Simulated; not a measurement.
# Mo2O4, PBE: a self-consistent calculation at fixed positions

Program: an electronic-structure code (development build), plane waves with its own PAW datasets. The cell is a known structure type with other elements put in, at an estimated volume. It was generated, and needn't be a real material.

## Input

Lengths are in Å, energies in eV and positions fractional. Keys for the starting density, mixing and convergence are left out.

```yaml
crystal:
  lattice:
    - [4.65405694, 0.0, 0.0]
    - [0.0, 4.65405694, 0.0]
    - [0.0, 0.0, 3.05935213]
  atoms:
    - { symbol: Mo, position: [0.0, 0.0, 0.0], spin: 2.0 }
    - { symbol: Mo, position: [0.5, 0.5, 0.5], spin: -2.0 }
    - { symbol: O, position: [0.304, 0.304, 0.0] }
    - { symbol: O, position: [0.696, 0.696, 0.0] }
    - { symbol: O, position: [0.804, 0.196, 0.5] }
    - { symbol: O, position: [0.196, 0.804, 0.5] }
kpoints:
  mp_grid: { grid: [4, 4, 6], shift: [0.5, 0.5, 0.0] }
magnetization:
  spin_polarized: true
scf:
  occupations: { method: fermi_dirac }
hamiltonian:
  pseudopotentials: { kind: paw }
  xc: pbe
basis:
  ecutwfc: 420
```

## Result

- Free energy: -12182.2398 eV per cell, -2030.3733 eV per atom (its zero depends on the PAW datasets)
- Energy extrapolated to zero smearing: -12182.1611 eV per cell
- Valence electrons: 52
- k-points at the start of the run: 24
- Spin: collinear
- Total spin moment of the cell: about 2.5 μB

Electrons near each atom are the smooth valence density's integral over a sphere (radii in Å: Mo 1.40, O 0.95). The spheres may overlap, only waves up to 11 Å⁻¹ are summed, and the values aren't ionic charges. The spin moments are the program's own, from other spheres that don't overlap.

| Atom | Electrons | Spin moment, μB |
|---|---|---|
| Mo 1 | 13.27 | 0.71 |
| Mo 2 | 13.27 | 0.71 |
| O 3 | 5.80 | 0.03 |
| O 4 | 5.80 | 0.03 |
| O 5 | 5.80 | 0.03 |
| O 6 | 5.80 | 0.03 |

Long-wave Fourier components of the smooth valence density, as its integral over the cell times exp(-iG·r), in electrons:

| h k l | d, Å | Re | Im |
|---|---|---|---|
| 1 1 0 | 3.291 | 18.6 | 0.00 |
| 1 -1 0 | 3.291 | 18.6 | 0.00 |
| 0 1 1 | 2.557 | 7.47 | 0.00 |
| 0 1 -1 | 2.557 | 7.47 | 0.00 |
| 1 0 1 | 2.557 | 7.47 | 0.00 |
| 1 0 -1 | 2.557 | 7.47 | 0.00 |
| 1 1 1 | 2.241 | -12.4 | 0.00 |
| 1 1 -1 | 2.241 | -12.4 | 0.00 |
| 1 -1 1 | 2.241 | 12.4 | 0.00 |
| 1 -1 -1 | 2.241 | 12.4 | 0.00 |
| 1 2 0 | 2.081 | 7.59 | 0.00 |
| 1 -2 0 | 2.081 | -7.59 | 0.00 |
| 2 1 0 | 2.081 | 7.59 | 0.00 |
| 2 -1 0 | 2.081 | -7.59 | 0.00 |

This state isn't known to be the ground state.
